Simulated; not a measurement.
# Pb2F2SCl, a composed functional: a self-consistent calculation at fixed positions

Program: an electronic-structure code (development build), plane waves with its own PAW datasets. The cell is a crystal's, with a point defect. It was generated, and needn't be a real material.

## Input

Lengths are in Å, energies in eV and positions fractional. Keys for the starting density, mixing and convergence are left out.

```yaml
crystal:
  lattice:
    - [4.247949, 0.0269, 0.073843]
    - [0.0269, 4.10937, 0.046083]
    - [0.129955, 0.0811, 7.280537]
  atoms:
    - { symbol: Pb, position: [0.231517, 0.244763, 0.225745] }
    - { symbol: Pb, position: [0.751827, 0.721397, 0.786088] }
    - { symbol: F, position: [0.737132, 0.176484, 0.975622] }
    - { symbol: F, position: [0.223834, 0.787528, 0.015088] }
    - { symbol: S, position: [0.270276, 0.241638, 0.631966] }
    - { symbol: Cl, position: [0.736211, 0.750315, 0.376841] }
kpoints:
  mp_grid: { grid: [4, 5, 3], shift: [0.0, 0.0, 0.5] }
magnetization:
  spin_polarized: false
scf:
  occupations: { method: fermi_dirac }
  lower_state_search: "off"
hamiltonian:
  pseudopotentials: { kind: paw }
  xc: { exchange: { slater: 0.83, rpbe: 0.17 }, correlation: lda }
basis:
  ecutwfc: 420
```

## Result

- Free energy: -26876.8351 eV per cell, -4479.4725 eV per atom (its zero depends on the PAW datasets)
- Energy extrapolated to zero smearing: -26876.7607 eV per cell
- Valence electrons: 55
- k-points at the start of the run: 31
- Spin: not polarised

Electrons near each atom are the smooth valence density's integral over a sphere (radii in Å: Pb 1.40, F 0.96, S 1.32, Cl 1.28). The spheres may overlap, only waves up to 11 Å⁻¹ are summed, and the values aren't ionic charges.

| Atom | Electrons |
|---|---|
| Pb 1 | 11.72 |
| Pb 2 | 11.73 |
| F 3 | 6.64 |
| F 4 | 6.63 |
| S 5 | 5.02 |
| Cl 6 | 6.15 |

Long-wave Fourier components of the smooth valence density, as its integral over the cell times exp(-iG·r), in electrons:

| h k l | d, Å | Re | Im |
|---|---|---|---|
| 0 0 1 | 7.276 | 10.0 | -0.24 |
| 1 0 0 | 4.246 | 0.83 | 1.14 |
| 0 1 0 | 4.108 | 3.04 | 1.34 |
| 1 0 1 | 3.724 | -12.0 | -1.35 |
| 0 0 2 | 3.638 | -4.88 | 2.86 |
| 1 0 -1 | 3.612 | 14.2 | 0.93 |
| 0 1 1 | 3.612 | -6.44 | -1.15 |
| 0 1 -1 | 3.544 | 13.5 | 1.65 |
| 1 1 0 | 2.971 | -10.4 | 0.02 |
| 1 -1 0 | 2.934 | 10.2 | -1.01 |
| 1 0 2 | 2.812 | -13.4 | -0.01 |
| 1 1 1 | 2.790 | 10.3 | 2.88 |
| 0 1 2 | 2.754 | -3.42 | 0.99 |
| 1 -1 1 | 2.729 | -8.82 | -1.30 |

This state isn't known to be the ground state.
